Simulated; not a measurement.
# F6PtRu2, a composed functional: a self-consistent calculation at fixed positions

Program: an electronic-structure code (development build), plane waves with its own PAW datasets. The cell is a known structure type with other elements put in, at an estimated volume. It was generated, and needn't be a real material.

## Input

Lengths are in Å, energies in eV and positions fractional. Keys for the starting density, mixing and convergence are left out.

```yaml
crystal:
  lattice:
    - [5.09835489, 0.0, 0.0]
    - [-2.54917794, 4.41530866, 0.0]
    - [0.0, 0.0, 4.1070088]
  atoms:
    - { symbol: F, position: [0.15, 0.85, 0.25] }
    - { symbol: F, position: [0.15, 0.3, 0.25] }
    - { symbol: F, position: [0.7, 0.85, 0.25] }
    - { symbol: F, position: [0.85, 0.15, 0.75] }
    - { symbol: F, position: [0.3, 0.15, 0.75] }
    - { symbol: F, position: [0.85, 0.7, 0.75] }
    - { symbol: Pt, position: [0.0, 0.0, 0.0] }
    - { symbol: Ru, position: [0.3333, 0.6667, 0.74] }
    - { symbol: Ru, position: [0.6667, 0.3333, 0.26] }
kpoints:
  mp_grid: { grid: [4, 4, 5], shift: [0.0, 0.0, 0.0] }
magnetization:
  spin_polarized: false
scf:
  occupations: { method: fermi_dirac, width: 0.1114 }
  lower_state_search: "off"
hamiltonian:
  pseudopotentials: { kind: paw }
  xc: { exchange: { slater: 0.82, pbe: 0.18 }, correlation: lyp }
basis:
  ecutwfc: 420
```

## Result

- Free energy: -28393.9489 eV per cell, -3154.8832 eV per atom (its zero depends on the PAW datasets)
- Energy extrapolated to zero smearing: -28393.5627 eV per cell
- Valence electrons: 92
- k-points at the start of the run: 27
- Spin: not polarised

Electrons near each atom are the smooth valence density's integral over a sphere (radii in Å: F 0.96, Pt 1.40, Ru 1.40). The spheres may overlap, only waves up to 11 Å⁻¹ are summed, and the values aren't ionic charges.

| Atom | Electrons |
|---|---|
| F 1 | 6.98 |
| F 2 | 6.97 |
| F 3 | 6.97 |
| F 4 | 6.98 |
| F 5 | 6.97 |
| F 6 | 6.97 |
| Pt 7 | 22.04 |
| Ru 8 | 14.61 |
| Ru 9 | 14.61 |

Long-wave Fourier components of the smooth valence density, as its integral over the cell times exp(-iG·r), in electrons:

| h k l | d, Å | Re | Im |
|---|---|---|---|
| 0 1 0 | 4.415 | 12.0 | 0.00 |
| 1 0 0 | 4.415 | 12.0 | 0.00 |
| 1 -1 0 | 4.415 | 12.0 | 0.00 |
| 0 0 1 | 4.107 | 11.7 | 0.00 |
| 0 1 1 | 3.007 | 1.70 | 0.00 |
| 0 1 -1 | 3.007 | 20.7 | 0.00 |
| 1 0 1 | 3.007 | 20.7 | 0.00 |
| 1 0 -1 | 3.007 | 1.70 | 0.00 |
| 1 -1 1 | 3.007 | 1.71 | 0.00 |
| 1 -1 -1 | 3.007 | 20.7 | 0.00 |
| 1 1 0 | 2.549 | 16.6 | 0.00 |
| 1 -2 0 | 2.549 | 16.6 | 0.00 |
| 2 -1 0 | 2.549 | 16.6 | 0.00 |
| 0 2 0 | 2.208 | -11.8 | 0.00 |

This state isn't known to be the ground state.
